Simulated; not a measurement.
# CeGe2Cr2C, revPBE: a self-consistent calculation at fixed positions

Program: an electronic-structure code (development build), plane waves with its own PAW datasets. The cell is a known structure type with other elements put in, at an estimated volume. It was generated, and needn't be a real material.

## Input

Lengths are in Å, energies in eV and positions fractional. Keys for the starting density, mixing and convergence are left out.

```yaml
crystal:
  lattice:
    - [4.067466, 0.0, 0.0]
    - [0.0, 4.067466, 0.0]
    - [0.0, 0.0, 5.357422]
  atoms:
    - { symbol: Ce, position: [0.0, 0.0, 0.0] }
    - { symbol: Ge, position: [0.5, 0.5, 0.224] }
    - { symbol: Ge, position: [0.5, 0.5, 0.776] }
    - { symbol: Cr, position: [0.0, 0.5, 0.5] }
    - { symbol: Cr, position: [0.5, 0.0, 0.5] }
    - { symbol: C, position: [0.0, 0.0, 0.5] }
kpoints:
  mp_grid: { grid: [5, 5, 4], shift: [0.5, 0.5, 0.0] }
magnetization:
  spin_polarized: false
scf:
  occupations: { method: gaussian, width: 0.2465 }
  lower_state_search: "off"
hamiltonian:
  pseudopotentials: { kind: paw }
  xc: revpbe
basis:
  ecutwfc: 420
```

## Result

- Free energy: -22196.6449 eV per cell, -3699.4408 eV per atom (its zero depends on the PAW datasets)
- Energy extrapolated to zero smearing: -22196.5516 eV per cell
- Valence electrons: 72
- k-points at the start of the run: 18
- Spin: not polarised

Electrons near each atom are the smooth valence density's integral over a sphere (radii in Å: Ce 1.40, Ge 1.40, Cr 1.40, C 1.06). The spheres may overlap, only waves up to 11 Å⁻¹ are summed, and the values aren't ionic charges.

| Atom | Electrons |
|---|---|
| Ce 1 | 9.48 |
| Ge 2 | 13.34 |
| Ge 3 | 13.34 |
| Cr 4 | 13.93 |
| Cr 5 | 13.93 |
| C 6 | 3.85 |

Long-wave Fourier components of the smooth valence density, as its integral over the cell times exp(-iG·r), in electrons:

| h k l | d, Å | Re | Im |
|---|---|---|---|
| 0 0 1 | 5.357 | -15.2 | 0.00 |
| 0 1 0 | 4.067 | -12.5 | 0.00 |
| 1 0 0 | 4.067 | -12.5 | 0.00 |
| 0 1 1 | 3.240 | -0.65 | 0.00 |
| 0 1 -1 | 3.240 | -0.65 | 0.00 |
| 1 0 1 | 3.240 | -0.65 | 0.00 |
| 1 0 -1 | 3.240 | -0.65 | 0.00 |
| 1 1 0 | 2.876 | 7.05 | 0.00 |
| 1 -1 0 | 2.876 | 7.05 | 0.00 |
| 0 0 2 | 2.679 | 5.76 | 0.00 |
| 1 1 1 | 2.534 | 20.6 | 0.00 |
| 1 1 -1 | 2.534 | 20.6 | 0.00 |
| 1 -1 1 | 2.534 | 20.6 | 0.00 |
| 1 -1 -1 | 2.534 | 20.6 | 0.00 |

This state isn't known to be the ground state.
